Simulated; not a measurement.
# RbGaH4, PBE: a self-consistent calculation at fixed positions

Program: an electronic-structure code (development build), plane waves with its own PAW datasets. The cell is a known structure type with other elements put in, at an estimated volume. It was generated, and needn't be a real material.

## Input

Lengths are in Å, energies in eV and positions fractional. Keys for the starting density, mixing and convergence are left out.

```yaml
crystal:
  lattice:
    - [2.804771, 2.682713, 0.0]
    - [2.804771, -2.682713, 0.0]
    - [0.0, 0.0, -4.085804]
  atoms:
    - { symbol: Rb, position: [0.0, 0.0, 0.0] }
    - { symbol: Ga, position: [0.5, 0.5, 0.5] }
    - { symbol: H, position: [0.501, 0.259, 0.673] }
    - { symbol: H, position: [0.499, 0.741, 0.673] }
    - { symbol: H, position: [0.259, 0.501, 0.327] }
    - { symbol: H, position: [0.741, 0.499, 0.327] }
kpoints:
  mp_grid: { grid: [5, 5, 5], shift: [0.0, 0.0, 0.5] }
magnetization:
  spin_polarized: false
scf:
  occupations: { method: fermi_dirac, width: 0.112 }
  lower_state_search: "off"
hamiltonian:
  pseudopotentials: { kind: paw }
  xc: pbe
basis:
  ecutwfc: 420
```

## Result

- Free energy: -7105.2585 eV per cell, -1184.2097 eV per atom (its zero depends on the PAW datasets)
- Energy extrapolated to zero smearing: -7105.2585 eV per cell
- Valence electrons: 26
- k-points at the start of the run: 27
- Spin: not polarised

Electrons near each atom are the smooth valence density's integral over a sphere (radii in Å: Rb 1.40, Ga 1.40, H 0.66). The spheres may overlap, only waves up to 11 Å⁻¹ are summed, and the values aren't ionic charges.

| Atom | Electrons |
|---|---|
| Rb 1 | 7.52 |
| Ga 2 | 14.53 |
| H 3 | 1.02 |
| H 4 | 1.02 |
| H 5 | 1.02 |
| H 6 | 1.02 |

Long-wave Fourier components of the smooth valence density, as its integral over the cell times exp(-iG·r), in electrons:

| h k l | d, Å | Re | Im |
|---|---|---|---|
| 0 0 1 | 4.086 | -6.47 | 0.00 |
| 0 1 0 | 3.877 | -6.70 | 0.00 |
| 1 0 0 | 3.877 | -6.70 | 0.00 |
| 0 1 1 | 2.812 | 13.3 | 1.29 |
| 0 1 -1 | 2.812 | 13.3 | -1.29 |
| 1 0 1 | 2.812 | 13.3 | -1.29 |
| 1 0 -1 | 2.812 | 13.3 | 1.29 |
| 1 1 0 | 2.805 | 12.8 | 0.00 |
| 1 -1 0 | 2.683 | 12.2 | 0.00 |
| 1 1 1 | 2.312 | -5.00 | 0.00 |
| 1 1 -1 | 2.312 | -5.00 | 0.00 |
| 1 -1 1 | 2.243 | -4.98 | 0.00 |
| 1 -1 -1 | 2.243 | -4.98 | 0.00 |
| 0 0 2 | 2.043 | 7.72 | 0.00 |

This state isn't known to be the ground state.
